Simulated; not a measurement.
# Cm2O2, PBE: a self-consistent calculation at fixed positions

Program: an electronic-structure code (development build), plane waves with its own PAW datasets. The cell is a known structure type with other elements put in, at an estimated volume, with no exact symmetry. It was generated, and needn't be a real material.

## Input

Lengths are in Å, energies in eV and positions fractional. Keys for the starting density, mixing and convergence are left out.

```yaml
crystal:
  lattice:
    - [-0.051399, 2.614104, 2.579465]
    - [5.303302, -0.10901, 5.165142]
    - [2.535221, 2.500779, 0.061926]
  atoms:
    - { symbol: Cm, position: [0.008934, 0.477809, 0.99582], spin: 4.22, spin_axis: [0.81641, 0.11043, -0.56681] }
    - { symbol: O, position: [0.483727, 0.2681855, 0.479089] }
    - { symbol: Cm, position: [0.008934, 0.977809, 0.99582], spin: 4.22, spin_axis: [0.43844, 0.52027, 0.73287] }
    - { symbol: O, position: [0.483727, 0.7681855, 0.479089] }
kpoints:
  mp_grid: { grid: [6, 3, 6], shift: [0.0, 0.0, 0.0] }
magnetization:
  noncollinear: true
  spin_orbit: false
scf:
  occupations: { method: gaussian, width: 0.1148 }
hamiltonian:
  pseudopotentials: { kind: paw }
  xc: pbe
basis:
  ecutwfc: 420
```

## Result

The moments were held by a constraint that the input above leaves out: spin_locking {"lock_directions": true}.

- Free energy: -33528.1664 eV per cell, -8382.0416 eV per atom (its zero depends on the PAW datasets)
- Energy extrapolated to zero smearing: -33528.1594 eV per cell
- Valence electrons: 48
- k-points at the start of the run: 56
- Spin: spinor wavefunctions
- Total spin moment of the cell: about (8.3, 4.2, 1.1) μB

Electrons near each atom are the smooth valence density's integral over a sphere (radii in Å: Cm 1.40, O 0.95). The spheres may overlap, only waves up to 11 Å⁻¹ are summed, and the values aren't ionic charges. The spin moments are the program's own, under a smooth weight round each atom that overlaps its neighbours', so an atom can show some of a neighbour's spin and they needn't add up to the total.

| Atom | Electrons | Spin moment (x, y, z), μB |
|---|---|---|
| Cm 1 | 15.45 | 4.84, 0.65, -3.38 |
| O 2 | 5.60 | 0.11, 0.03, -0.05 |
| Cm 3 | 15.45 | 2.59, 3.08, 4.36 |
| O 4 | 5.60 | 0.07, 0.06, 0.07 |

Long-wave Fourier components of the smooth valence density, as the integral over the cell of the density times exp(-iG·r), in electrons:

| h k l | d, Å | Re | Im |
|---|---|---|---|
| 0 2 0 | 3.048 | 10.0 | 7.42 |
| 1 0 0 | 3.044 | 10.5 | -2.02 |
| 1 2 1 | 2.967 | 9.54 | 4.64 |
| 0 0 1 | 2.872 | 9.72 | -0.66 |
| 0 2 1 | 2.614 | 23.8 | 4.16 |
| 1 0 1 | 2.580 | 24.0 | 1.37 |
| 1 2 0 | 2.549 | 23.4 | 2.51 |
| 1 -2 0 | 1.899 | 14.7 | -1.43 |
| 1 4 1 | 1.849 | 13.3 | 3.53 |
| 2 2 1 | 1.836 | 14.3 | 2.33 |
| 1 0 -1 | 1.802 | 13.9 | -0.88 |
| 0 2 -1 | 1.792 | 13.2 | 0.39 |
| 1 2 2 | 1.780 | 13.3 | 3.02 |
| 0 4 1 | 1.608 | 1.82 | 5.02 |

An open f shell has many self-consistent states, and a run often ends in a higher one.
